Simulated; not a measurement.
# Ga4Eu2, PBE +U: a self-consistent calculation at fixed positions

Program: an electronic-structure code (development build), plane waves with its own PAW datasets. The cell is a known structure type with other elements put in, at an estimated volume. It was generated, and needn't be a real material.

## Input

Lengths are in Å, energies in eV and positions fractional. Keys for the starting density, mixing and convergence are left out.

```yaml
crystal:
  lattice:
    - [8.79183318, 0.0, 0.0]
    - [-2.1979588, 3.8069787, 0.0]
    - [0.0, 0.0, 4.49987852]
  atoms:
    - { symbol: Ga, position: [0.16665, 0.6667, 0.5] }
    - { symbol: Ga, position: [0.66665, 0.6667, 0.5] }
    - { symbol: Ga, position: [0.3333, 0.3333, 0.5] }
    - { symbol: Ga, position: [0.8333, 0.3333, 0.5] }
    - { symbol: Eu, position: [0.0, 0.0, 0.0] }
    - { symbol: Eu, position: [0.5, 0.0, 0.0] }
kpoints:
  mp_grid: { grid: [3, 5, 4], shift: [0.5, 0.5, 0.0] }
magnetization:
  spin_polarized: true
scf:
  occupations: { method: fermi_dirac }
hamiltonian:
  pseudopotentials: { kind: paw }
  xc: pbe
  hubbard:
    projectors: all-electron-ortho-atomic
    sites: [{ species: Eu, l: f, u_eff: 6.03 }]
basis:
  ecutwfc: 420
```

## Result

- Free energy: -32667.6372 eV per cell, -5444.6062 eV per atom (its zero depends on the PAW datasets)
- Energy extrapolated to zero smearing: -32667.5767 eV per cell
- Valence electrons: 86
- k-points at the start of the run: 24
- Spin: collinear
- Total spin moment of the cell: about 14.5 μB

Electrons near each atom are the smooth valence density's integral over a sphere (radii in Å: Ga 1.40, Eu 1.40). The spheres may overlap, only waves up to 11 Å⁻¹ are summed, and the values aren't ionic charges. The spin moments are the program's own, from other spheres that don't overlap.

| Atom | Electrons | Spin moment, μB |
|---|---|---|
| Ga 1 | 12.07 | 0.00 |
| Ga 2 | 12.07 | 0.00 |
| Ga 3 | 12.07 | 0.00 |
| Ga 4 | 12.07 | 0.00 |
| Eu 5 | 14.83 | 6.98 |
| Eu 6 | 14.83 | 6.98 |

Long-wave Fourier components of the smooth valence density, as its integral over the cell times exp(-iG·r), in electrons:

| h k l | d, Å | Re | Im |
|---|---|---|---|
| 0 0 1 | 4.500 | -17.8 | 0.00 |
| 0 1 0 | 3.807 | 2.85 | 0.00 |
| 2 -1 0 | 3.807 | 2.86 | -0.01 |
| 2 0 0 | 3.807 | 2.84 | -0.01 |
| 0 1 1 | 2.906 | 36.9 | 0.00 |
| 0 1 -1 | 2.906 | 36.9 | 0.00 |
| 2 -1 1 | 2.906 | 36.9 | 0.01 |
| 2 -1 -1 | 2.906 | 36.9 | 0.01 |
| 2 0 1 | 2.906 | 36.9 | 0.01 |
| 2 0 -1 | 2.906 | 36.9 | 0.01 |
| 0 0 2 | 2.250 | 44.6 | 0.00 |
| 2 -2 0 | 2.198 | 43.5 | 0.01 |
| 2 1 0 | 2.198 | 43.5 | 0.01 |
| 4 -1 0 | 2.198 | 43.5 | 0.02 |

This state isn't known to be the ground state.
